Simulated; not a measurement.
# Cs2AgAuBr6, r2SCAN0: a self-consistent calculation at fixed positions

Program: an electronic-structure code (development build), plane waves with its own PAW datasets. The cell is a known structure type with other elements put in, then strained and with its atoms displaced. It was generated, and needn't be a real material.

## Input

Lengths are in Å, energies in eV and positions fractional. Keys for the starting density, mixing and convergence are left out.

```yaml
crystal:
  lattice:
    - [0.022632, 5.402122, 5.415087]
    - [5.453056, 0.067232, 5.370487]
    - [5.433133, 5.337599, 0.087155]
  atoms:
    - { symbol: Cs, position: [0.250384, 0.254106, 0.236736] }
    - { symbol: Cs, position: [0.75277, 0.742677, 0.748745] }
    - { symbol: Ag, position: [0.502062, 0.491767, 0.5025] }
    - { symbol: Au, position: [0.000128, 0.005734, 0.997512] }
    - { symbol: Br, position: [0.757191, 0.237629, 0.242347] }
    - { symbol: Br, position: [0.235035, 0.754389, 0.246449] }
    - { symbol: Br, position: [0.248207, 0.761009, 0.752698] }
    - { symbol: Br, position: [0.754017, 0.24017, 0.762747] }
    - { symbol: Br, position: [0.238952, 0.240085, 0.752037] }
    - { symbol: Br, position: [0.753569, 0.760353, 0.244255] }
kpoints:
  mp_grid: { grid: [2, 2, 2], shift: [0, 0, 0] }
magnetization:
  spin_polarized: false
scf:
  occupations: { method: fermi_dirac, width: 0.1174 }
hamiltonian:
  pseudopotentials: { kind: paw }
  xc: r2scan0
basis:
  ecutwfc: 500
```

## Result

The hybrid ran on the mesh above. Its free energy and density were then corrected to a 3×3×3 mesh, by adding the change that an r2SCAN run showed between the two meshes.

- Free energy: -48900.0862 eV per cell, -4890.0086 eV per atom (its zero depends on the PAW datasets)
- Valence electrons: 98
- k-points at the start of the run: 8
- Spin: not polarised

Electrons near each atom are the smooth valence density's integral over a sphere (radii in Å: Cs 1.40, Ag 1.40, Au 1.40, Br 1.40). The spheres may overlap, only waves up to 11 Å⁻¹ are summed, and the values aren't ionic charges.

| Atom | Electrons |
|---|---|
| Cs 1 | 6.68 |
| Cs 2 | 6.68 |
| Ag 3 | 17.90 |
| Au 4 | 17.83 |
| Br 5 | 6.13 |
| Br 6 | 6.11 |
| Br 7 | 6.11 |
| Br 8 | 6.12 |
| Br 9 | 6.12 |
| Br 10 | 6.09 |

Long-wave Fourier components of the smooth valence density, as its integral over the cell times exp(-iG·r), in electrons:

| h k l | d, Å | Re | Im |
|---|---|---|---|
| 1 1 1 | 6.271 | 2.20 | -0.68 |
| 1 0 0 | 6.237 | 1.31 | 0.24 |
| 0 1 0 | 6.166 | 1.28 | -1.44 |
| 0 0 1 | 6.136 | 1.39 | 0.53 |
| 0 1 1 | 5.432 | 30.9 | -0.65 |
| 1 1 0 | 5.348 | 30.9 | 0.22 |
| 1 0 1 | 5.335 | 30.9 | -0.37 |
| 1 2 1 | 3.826 | 28.9 | 0.79 |
| 2 1 1 | 3.824 | 29.1 | -0.89 |
| 1 1 2 | 3.807 | 28.8 | 1.09 |
| 1 -1 0 | 3.805 | 28.8 | -0.40 |
| 1 0 -1 | 3.796 | 28.7 | 0.00 |
| 0 1 -1 | 3.731 | 28.5 | -0.39 |
| 1 2 2 | 3.280 | -0.71 | -1.29 |

This state isn't known to be the ground state.
